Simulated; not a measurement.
# Cl6YCs2Na, PBE: a self-consistent calculation at fixed positions

Program: an electronic-structure code (development build), plane waves with its own PAW datasets. The cell is a known structure type with other elements put in, then strained and with its atoms displaced. It was generated, and needn't be a real material.

## Input

Lengths are in Å, energies in eV and positions fractional. Keys for the starting density, mixing and convergence are left out.

```yaml
crystal:
  lattice:
    - [0.070732, 5.215994, 5.08348]
    - [5.136181, 0.00817, 5.146041]
    - [5.041124, 5.183499, 0.103227]
  atoms:
    - { symbol: Cl, position: [0.765022, 0.222152, 0.260175] }
    - { symbol: Cl, position: [0.26905, 0.729956, 0.274174] }
    - { symbol: Cl, position: [0.196153, 0.752891, 0.793055] }
    - { symbol: Cl, position: [0.773628, 0.24326, 0.728374] }
    - { symbol: Cl, position: [0.270893, 0.253318, 0.743738] }
    - { symbol: Cl, position: [0.726684, 0.765608, 0.261053] }
    - { symbol: "Y", position: [0.980603, 0.998236, 0.99617] }
    - { symbol: Cs, position: [0.284242, 0.224596, 0.239335] }
    - { symbol: Cs, position: [0.689512, 0.765265, 0.771971] }
    - { symbol: Na, position: [0.508199, 0.497548, 0.511977] }
kpoints:
  mp_grid: { grid: [3, 3, 3], shift: [0.0, 0.0, 0.0] }
magnetization:
  spin_polarized: false
scf:
  occupations: { method: fermi_dirac }
  lower_state_search: "off"
hamiltonian:
  pseudopotentials: { kind: paw }
  xc: pbe
basis:
  ecutwfc: 420
```

## Result

- Free energy: -23173.0986 eV per cell, -2317.3099 eV per atom (its zero depends on the PAW datasets)
- Energy extrapolated to zero smearing: -23173.0986 eV per cell
- Valence electrons: 80
- k-points at the start of the run: 14
- Spin: not polarised

Electrons near each atom are the smooth valence density's integral over a sphere (radii in Å: Cl 1.28, Y 1.40, Cs 1.40, Na 1.40). The spheres may overlap, only waves up to 11 Å⁻¹ are summed, and the values aren't ionic charges.

| Atom | Electrons |
|---|---|
| Cl 1 | 6.31 |
| Cl 2 | 6.25 |
| Cl 3 | 6.38 |
| Cl 4 | 6.31 |
| Cl 5 | 6.27 |
| Cl 6 | 6.33 |
| Y 7 | 9.15 |
| Cs 8 | 6.70 |
| Cs 9 | 6.70 |
| Na 10 | 8.59 |

Long-wave Fourier components of the smooth valence density, as its integral over the cell times exp(-iG·r), in electrons:

| h k l | d, Å | Re | Im |
|---|---|---|---|
| 1 1 1 | 5.963 | -0.41 | 2.22 |
| 0 1 0 | 5.951 | 3.35 | 0.03 |
| 1 0 0 | 5.851 | -2.26 | 1.34 |
| 0 0 1 | 5.802 | 0.69 | 0.50 |
| 1 0 1 | 5.196 | 15.4 | 0.67 |
| 1 1 0 | 5.061 | 15.1 | 1.71 |
| 0 1 1 | 5.051 | 15.7 | 0.85 |
| 2 1 1 | 3.640 | 11.8 | 5.48 |
| 1 2 1 | 3.635 | 12.8 | 1.71 |
| 1 -1 0 | 3.631 | 12.5 | 2.77 |
| 1 1 2 | 3.613 | 12.8 | 1.25 |
| 0 1 -1 | 3.611 | 12.6 | 2.83 |
| 1 0 -1 | 3.518 | 12.6 | -1.97 |
| 2 1 2 | 3.130 | -3.33 | 2.85 |

This state isn't known to be the ground state.
